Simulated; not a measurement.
# CaSe, a composed functional: a self-consistent calculation at fixed positions

Program: an electronic-structure code (development build), plane waves with its own PAW datasets. The cell is a known structure type with other elements put in, at an estimated volume. It was generated, and needn't be a real material.

## Input

Lengths are in Å, energies in eV and positions fractional. Keys for the starting density, mixing and convergence are left out.

```yaml
crystal:
  lattice:
    - [0.0, 2.86991, 2.86991]
    - [2.86991, 0.0, 2.86991]
    - [2.86991, 2.86991, 0.0]
  atoms:
    - { symbol: Ca, position: [0.0, 0.0, 0.0] }
    - { symbol: Se, position: [0.5, 0.5, 0.5] }
kpoints:
  mp_grid: { grid: [3, 3, 3], shift: [0, 0, 0] }
magnetization:
  spin_polarized: false
scf:
  occupations: { method: fermi_dirac }
hamiltonian:
  pseudopotentials: { kind: paw }
  xc:
    exchange: pbe
    correlation: pbe
    exx: { coeff: 0.187, omega: 0.332 }
basis:
  ecutwfc: 420
```

## Result

The hybrid ran on the mesh above. Its free energy and density were then corrected to a 5×5×5 mesh, by adding the change that a PBE run showed between the two meshes.

- Free energy: -7291.7322 eV per cell, -3645.8661 eV per atom (its zero depends on the PAW datasets)
- Valence electrons: 26
- k-points at the start of the run: 4
- Spin: not polarised

Electrons near each atom are the smooth valence density's integral over a sphere (radii in Å: Ca 1.40, Se 1.40). The spheres may overlap, only waves up to 11 Å⁻¹ are summed, and the values aren't ionic charges.

| Atom | Electrons |
|---|---|
| Ca 1 | 8.46 |
| Se 2 | 15.23 |

Long-wave Fourier components of the smooth valence density, as its integral over the cell times exp(-iG·r), in electrons:

| h k l | d, Å | Re | Im |
|---|---|---|---|
| 0 0 1 | 3.314 | -5.61 | 0.00 |
| 0 1 0 | 3.314 | -5.61 | 0.00 |
| 1 0 0 | 3.314 | -5.61 | 0.00 |
| 1 1 1 | 3.314 | -5.61 | 0.00 |
| 0 1 1 | 2.870 | 16.0 | 0.00 |
| 1 0 1 | 2.870 | 16.0 | 0.00 |
| 1 1 0 | 2.870 | 16.0 | 0.00 |
| 0 1 -1 | 2.029 | 11.5 | 0.00 |
| 1 0 -1 | 2.029 | 11.5 | 0.00 |
| 1 1 2 | 2.029 | 11.5 | 0.00 |
| 1 2 1 | 2.029 | 11.5 | 0.00 |
| 1 -1 0 | 2.029 | 11.5 | 0.00 |
| 2 1 1 | 2.029 | 11.5 | 0.00 |
| 0 1 2 | 1.731 | -3.79 | 0.00 |

This state isn't known to be the ground state.
